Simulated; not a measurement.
# TmSb3, PBE0: a self-consistent calculation at fixed positions

Program: an electronic-structure code (development build), plane waves with its own PAW datasets. The cell is a known structure type with other elements put in, at an estimated volume. It was generated, and needn't be a real material.

## Input

Lengths are in Å, energies in eV and positions fractional. Keys for the starting density, mixing and convergence are left out.

```yaml
crystal:
  lattice:
    - [4.715159, 0.0, 0.0]
    - [0.0, 4.715159, 0.0]
    - [0.0, 0.0, 4.715159]
  atoms:
    - { symbol: Tm, position: [0.0, 0.0, 0.0], spin: 2.0 }
    - { symbol: Sb, position: [0.0, 0.5, 0.5] }
    - { symbol: Sb, position: [0.5, 0.0, 0.5] }
    - { symbol: Sb, position: [0.5, 0.5, 0.0] }
kpoints:
  mp_grid: { grid: [4, 4, 4], shift: [0, 0, 0] }
magnetization:
  spin_polarized: true
scf:
  occupations: { method: gaussian, width: 0.2562 }
hamiltonian:
  pseudopotentials: { kind: paw }
  xc: pbe0
basis:
  ecutwfc: 420
```

## Result

- Free energy: -32373.7383 eV per cell, -8093.4346 eV per atom (its zero depends on the PAW datasets)
- Energy extrapolated to zero smearing: -32373.7294 eV per cell
- Valence electrons: 68
- k-points at the start of the run: 10
- Spin: collinear
- Total spin moment of the cell: about 1.1 μB

Electrons near each atom are the smooth valence density's integral over a sphere (radii in Å: Tm 1.40, Sb 1.40). The spheres may overlap, only waves up to 11 Å⁻¹ are summed, and the values aren't ionic charges. The spin moments are the program's own, from other spheres that don't overlap.

| Atom | Electrons | Spin moment, μB |
|---|---|---|
| Tm 1 | 20.92 | 1.06 |
| Sb 2 | 13.06 | 0.00 |
| Sb 3 | 13.06 | 0.00 |
| Sb 4 | 13.06 | 0.00 |

Long-wave Fourier components of the smooth valence density, as its integral over the cell times exp(-iG·r), in electrons:

| h k l | d, Å | Re | Im |
|---|---|---|---|
| 0 0 1 | 4.715 | 7.48 | 0.00 |
| 0 1 0 | 4.715 | 7.48 | 0.00 |
| 1 0 0 | 4.715 | 7.48 | 0.00 |
| 0 1 1 | 3.334 | 7.07 | 0.00 |
| 0 1 -1 | 3.334 | 7.07 | 0.00 |
| 1 0 1 | 3.334 | 7.07 | 0.00 |
| 1 0 -1 | 3.334 | 7.07 | 0.00 |
| 1 1 0 | 3.334 | 7.07 | 0.00 |
| 1 -1 0 | 3.334 | 7.07 | 0.00 |
| 1 1 1 | 2.722 | 39.3 | 0.00 |
| 1 1 -1 | 2.722 | 39.3 | 0.00 |
| 1 -1 1 | 2.722 | 39.3 | 0.00 |
| 1 -1 -1 | 2.722 | 39.3 | 0.00 |
| 0 0 2 | 2.358 | 34.6 | 0.00 |

This state isn't known to be the ground state. A hybrid can settle in a wrong state on a partly filled d or f shell, so these values are doubtful.
